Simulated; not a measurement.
# F6Ag2Cs2, PBE: a self-consistent calculation at fixed positions

Program: an electronic-structure code (development build), plane waves with its own PAW datasets. The cell is strained, with displaced atoms. It was generated, and needn't be a real material.

## Input

Lengths are in Å, energies in eV and positions fractional. Keys for the starting density, mixing and convergence are left out.

```yaml
crystal:
  lattice:
    - [-3.25165, 3.214124, 4.209762]
    - [3.154698, -3.190906, 4.118238]
    - [3.238732, 3.177988, -4.192079]
  atoms:
    - { symbol: F, position: [0.744815, 0.249465, 0.982036] }
    - { symbol: F, position: [0.217942, 0.26707, 0.519165] }
    - { symbol: F, position: [0.281571, 0.784876, 0.030133] }
    - { symbol: F, position: [0.775248, 0.708588, 0.487753] }
    - { symbol: Ag, position: [0.49946, 0.005274, 0.511818] }
    - { symbol: Ag, position: [0.976578, 0.478265, 0.464167] }
    - { symbol: Cs, position: [0.259906, 0.288865, 0.0475] }
    - { symbol: Cs, position: [0.763453, 0.762264, 0.010152] }
    - { symbol: F, position: [0.74943, 0.246327, 0.500915] }
    - { symbol: F, position: [0.244464, 0.747199, 0.492686] }
kpoints:
  mp_grid: { grid: [4, 4, 4], shift: [0.0, 0.5, 0.5] }
magnetization:
  spin_polarized: false
scf:
  occupations: { method: fermi_dirac, width: 0.0265 }
  lower_state_search: "off"
hamiltonian:
  pseudopotentials: { kind: paw }
  xc: pbe
total_charge: 1
basis:
  ecutwfc: 420
```

## Result

- Free energy: -31380.1236 eV per cell, -3138.0124 eV per atom (its zero depends on the PAW datasets)
- Energy extrapolated to zero smearing: -31380.1200 eV per cell
- Valence electrons: 97
- k-points at the start of the run: 32
- Spin: not polarised

Electrons near each atom are the smooth valence density's integral over a sphere (radii in Å: F 0.96, Ag 1.40, Cs 1.40). The spheres may overlap, only waves up to 11 Å⁻¹ are summed, and the values aren't ionic charges.

| Atom | Electrons |
|---|---|
| F 1 | 6.64 |
| F 2 | 6.62 |
| F 3 | 6.59 |
| F 4 | 6.65 |
| Ag 5 | 17.86 |
| Ag 6 | 18.06 |
| Cs 7 | 6.69 |
| Cs 8 | 6.68 |
| F 9 | 6.65 |
| F 10 | 6.65 |

Long-wave Fourier components of the smooth valence density, as its integral over the cell times exp(-iG·r), in electrons:

| h k l | d, Å | Re | Im |
|---|---|---|---|
| 1 0 -1 | 5.128 | -1.43 | 2.44 |
| 1 0 0 | 5.084 | 0.96 | 2.40 |
| 0 1 -1 | 5.057 | 0.53 | -1.86 |
| 0 1 0 | 5.014 | -1.68 | -2.84 |
| 1 -1 0 | 4.529 | -33.5 | -0.74 |
| 0 0 1 | 4.511 | -32.4 | -4.66 |
| 1 1 -1 | 4.163 | 31.9 | 1.40 |
| 1 -1 -1 | 3.196 | 21.9 | -0.18 |
| 1 -1 1 | 3.196 | 21.5 | 3.10 |
| 2 0 -1 | 3.096 | -21.6 | 0.12 |
| 1 1 -2 | 3.079 | -20.0 | -3.00 |
| 1 1 0 | 3.041 | -20.0 | -4.40 |
| 0 2 -1 | 3.034 | -20.5 | 4.15 |
| 2 -1 -1 | 2.727 | -5.36 | -1.83 |

This state isn't known to be the ground state.
